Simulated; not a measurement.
# CsCd4As3, r2SCAN: a self-consistent calculation at fixed positions

Program: an electronic-structure code (development build), plane waves with its own PAW datasets. The cell is a known structure type with other elements put in, then strained and with its atoms displaced. It was generated, and needn't be a real material.

## Input

Lengths are in Å, energies in eV and positions fractional. Keys for the starting density, mixing and convergence are left out.

```yaml
crystal:
  lattice:
    - [4.233091, 0.024328, 0.020406]
    - [0.024328, 4.31246, -0.035496]
    - [0.05162, -0.089792, 11.521954]
  atoms:
    - { symbol: Cs, position: [0.030053, 0.977764, 0.501726] }
    - { symbol: Cd, position: [0.979455, 0.463107, 0.170763] }
    - { symbol: Cd, position: [0.494067, 0.992315, 0.139188] }
    - { symbol: Cd, position: [0.953991, 0.54108, 0.844951] }
    - { symbol: Cd, position: [0.560883, 0.001993, 0.847905] }
    - { symbol: As, position: [0.480681, 0.491141, 0.265214] }
    - { symbol: As, position: [0.489023, 0.496704, 0.683521] }
    - { symbol: As, position: [0.972733, 0.004207, 0.00309] }
kpoints:
  mp_grid: { grid: [4, 4, 2], shift: [0.5, 0.5, 0.5] }
magnetization:
  spin_polarized: false
scf:
  occupations: { method: fermi_dirac }
  lower_state_search: "off"
hamiltonian:
  pseudopotentials: { kind: paw }
  xc: r2scan
basis:
  ecutwfc: 500
```

## Result

- Free energy: -53353.4128 eV per cell, -6669.1766 eV per atom (its zero depends on the PAW datasets)
- Energy extrapolated to zero smearing: -53353.4125 eV per cell
- Valence electrons: 134
- k-points at the start of the run: 16
- Spin: not polarised

Electrons near each atom are the smooth valence density's integral over a sphere (radii in Å: Cs 1.40, Cd 1.40, As 1.40). The spheres may overlap, only waves up to 11 Å⁻¹ are summed, and the values aren't ionic charges.

| Atom | Electrons |
|---|---|
| Cs 1 | 6.69 |
| Cd 2 | 19.03 |
| Cd 3 | 18.95 |
| Cd 4 | 18.81 |
| Cd 5 | 18.83 |
| As 6 | 14.41 |
| As 7 | 13.97 |
| As 8 | 14.32 |

Long-wave Fourier components of the smooth valence density, as its integral over the cell times exp(-iG·r), in electrons:

| h k l | d, Å | Re | Im |
|---|---|---|---|
| 0 0 1 | 11.520 | 42.7 | -1.36 |
| 0 0 2 | 5.760 | -27.6 | -7.19 |
| 0 1 0 | 4.312 | -6.38 | 0.45 |
| 1 0 0 | 4.233 | -7.08 | 10.9 |
| 0 1 -1 | 4.060 | 22.7 | -2.36 |
| 0 1 1 | 4.017 | 10.3 | 2.55 |
| 1 0 1 | 3.985 | 2.64 | 9.55 |
| 1 0 -1 | 3.961 | 18.2 | 10.1 |
| 0 0 3 | 3.840 | -37.0 | 8.01 |
| 0 1 -2 | 3.479 | 44.2 | -2.35 |
| 1 0 2 | 3.426 | 18.5 | 6.70 |
| 0 1 2 | 3.425 | 32.8 | 5.08 |
| 1 0 -2 | 3.396 | 34.6 | -9.21 |
| 1 1 0 | 3.038 | -19.0 | 2.90 |

This state isn't known to be the ground state.
